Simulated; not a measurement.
# Nb3Ge2Cl2O5, a composed functional: a self-consistent calculation at fixed positions

Program: an electronic-structure code (development build), plane waves with its own PAW datasets. The cell is a known structure type with other elements put in, at an estimated volume. It was generated, and needn't be a real material.

## Input

Lengths are in Å, energies in eV and positions fractional. Keys for the starting density, mixing and convergence are left out.

```yaml
crystal:
  lattice:
    - [0.0, 3.79246151, 0.0]
    - [3.79246151, 0.0, 0.0]
    - [1.89623025, 1.89623025, -11.15964301]
  atoms:
    - { symbol: Nb, position: [0.5, 0.5, 0.0] }
    - { symbol: Nb, position: [0.3386, 0.3386, 0.3228] }
    - { symbol: Nb, position: [0.6614, 0.6614, 0.6772] }
    - { symbol: Ge, position: [0.0822, 0.0822, 0.8356] }
    - { symbol: Ge, position: [0.9178, 0.9178, 0.1644] }
    - { symbol: Cl, position: [0.2053, 0.2053, 0.5894] }
    - { symbol: Cl, position: [0.7947, 0.7947, 0.4106] }
    - { symbol: O, position: [0.594, 0.094, 0.812] }
    - { symbol: O, position: [0.094, 0.594, 0.812] }
    - { symbol: O, position: [0.406, 0.906, 0.188] }
    - { symbol: O, position: [0.906, 0.406, 0.188] }
    - { symbol: O, position: [0.0, 0.0, 0.0] }
kpoints:
  mp_grid: { grid: [5, 5, 2], shift: [0.5, 0.5, 0.0] }
magnetization:
  spin_polarized: false
scf:
  occupations: { method: fermi_dirac }
  lower_state_search: "off"
hamiltonian:
  pseudopotentials: { kind: paw }
  xc: { exchange: { rpbe: 0.25, pbe: 0.75 }, correlation: pbesol }
basis:
  ecutwfc: 420
```

## Result

- Free energy: -27293.2169 eV per cell, -2274.4347 eV per atom (its zero depends on the PAW datasets)
- Energy extrapolated to zero smearing: -27292.9590 eV per cell
- Valence electrons: 111
- k-points at the start of the run: 18
- Spin: not polarised

Electrons near each atom are the smooth valence density's integral over a sphere (radii in Å: Nb 1.40, Ge 1.40, Cl 1.28, O 0.95). The spheres may overlap, only waves up to 11 Å⁻¹ are summed, and the values aren't ionic charges.

| Atom | Electrons |
|---|---|
| Nb 1 | 11.06 |
| Nb 2 | 11.08 |
| Nb 3 | 11.08 |
| Ge 4 | 14.24 |
| Ge 5 | 14.24 |
| Cl 6 | 6.26 |
| Cl 7 | 6.26 |
| O 8 | 5.73 |
| O 9 | 5.73 |
| O 10 | 5.73 |
| O 11 | 5.73 |
| O 12 | 5.77 |

Long-wave Fourier components of the smooth valence density, as its integral over the cell times exp(-iG·r), in electrons:

| h k l | d, Å | Re | Im |
|---|---|---|---|
| 0 0 1 | 11.160 | 18.8 | 0.00 |
| 0 0 2 | 5.580 | -19.2 | 0.00 |
| 0 1 0 | 3.739 | 8.81 | 0.00 |
| 0 1 1 | 3.739 | 8.81 | 0.00 |
| 1 0 0 | 3.739 | 8.81 | 0.00 |
| 1 0 1 | 3.739 | 8.81 | 0.00 |
| 0 0 3 | 3.720 | -9.05 | 0.00 |
| 0 1 2 | 3.379 | 6.61 | 0.00 |
| 0 1 -1 | 3.379 | 6.61 | 0.00 |
| 1 0 2 | 3.379 | 6.61 | 0.00 |
| 1 0 -1 | 3.379 | 6.61 | 0.00 |
| 0 1 3 | 2.890 | -16.1 | 0.00 |
| 0 1 -2 | 2.890 | -16.1 | 0.00 |
| 1 0 3 | 2.890 | -16.1 | 0.00 |

This state isn't known to be the ground state.
